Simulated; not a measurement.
# O8S2Cd2, revPBE: a self-consistent calculation at fixed positions

Program: an electronic-structure code (development build), plane waves with its own PAW datasets. The cell is disordered. It was generated, and needn't be a real material.

## Input

Lengths are in Å, energies in eV and positions fractional. Keys for the starting density, mixing and convergence are left out.

```yaml
crystal:
  lattice:
    - [5.303428, 0.21138, -0.766329]
    - [-0.412431, 5.473902, 0.296253]
    - [0.380262, -0.263754, 5.455287]
  atoms:
    - { symbol: O, position: [0.444853, 0.503847, 0.814652] }
    - { symbol: O, position: [0.449708, 0.312757, 0.417575] }
    - { symbol: S, position: [0.800438, 0.471519, 0.616848] }
    - { symbol: S, position: [0.180975, 0.591378, 0.401712] }
    - { symbol: O, position: [0.837437, 0.235067, 0.253842] }
    - { symbol: O, position: [0.273321, 0.352627, 0.086777] }
    - { symbol: Cd, position: [0.540182, 0.917782, 0.602735] }
    - { symbol: Cd, position: [0.800461, 0.735414, 0.082104] }
    - { symbol: O, position: [0.877976, 0.157585, 0.875102] }
    - { symbol: O, position: [0.500226, 0.072686, 0.158193] }
    - { symbol: O, position: [0.009494, 0.84714, 0.662718] }
    - { symbol: O, position: [0.221976, 0.039251, 0.906185] }
kpoints:
  mp_grid: { grid: [4, 4, 4], shift: [0.0, 0.0, 0.0] }
magnetization:
  spin_polarized: false
scf:
  occupations: { method: gaussian, width: 0.0171 }
  lower_state_search: "off"
hamiltonian:
  pseudopotentials: { kind: paw }
  xc: revpbe
basis:
  ecutwfc: 420
```

## Result

- Free energy: -22847.4591 eV per cell, -1903.9549 eV per atom (its zero depends on the PAW datasets)
- Energy extrapolated to zero smearing: -22847.4583 eV per cell
- Valence electrons: 100
- k-points at the start of the run: 36
- Spin: not polarised

Electrons near each atom are the smooth valence density's integral over a sphere (radii in Å: O 0.95, S 1.32, Cd 1.40). The spheres may overlap, only waves up to 11 Å⁻¹ are summed, and the values aren't ionic charges.

| Atom | Electrons |
|---|---|
| O 1 | 5.30 |
| O 2 | 5.32 |
| S 3 | 4.92 |
| S 4 | 5.02 |
| O 5 | 5.23 |
| O 6 | 5.21 |
| Cd 7 | 18.47 |
| Cd 8 | 18.43 |
| O 9 | 5.26 |
| O 10 | 5.26 |
| O 11 | 5.34 |
| O 12 | 5.22 |

Long-wave Fourier components of the smooth valence density, as the integral over the cell of the density times exp(-iG·r), in electrons:

| h k l | d, Å | Re | Im |
|---|---|---|---|
| 0 1 0 | 5.492 | 11.2 | 9.01 |
| 0 0 1 | 5.459 | 4.60 | 3.32 |
| 1 0 0 | 5.342 | -11.3 | 14.7 |
| 1 0 -1 | 3.971 | 9.72 | 9.34 |
| 1 -1 0 | 3.914 | 5.89 | 0.83 |
| 0 1 -1 | 3.877 | 3.37 | -9.11 |
| 0 1 1 | 3.867 | -9.62 | 8.57 |
| 1 1 0 | 3.750 | -20.2 | 7.15 |
| 1 0 1 | 3.682 | 17.3 | 0.45 |
| 1 -1 -1 | 3.265 | 27.1 | -4.06 |
| 1 1 -1 | 3.174 | -12.5 | -8.31 |
| 1 -1 1 | 3.103 | 16.6 | -7.83 |
| 1 1 1 | 3.015 | 5.67 | 7.49 |
| 0 2 0 | 2.746 | -4.11 | 8.14 |

This state isn't known to be the ground state.
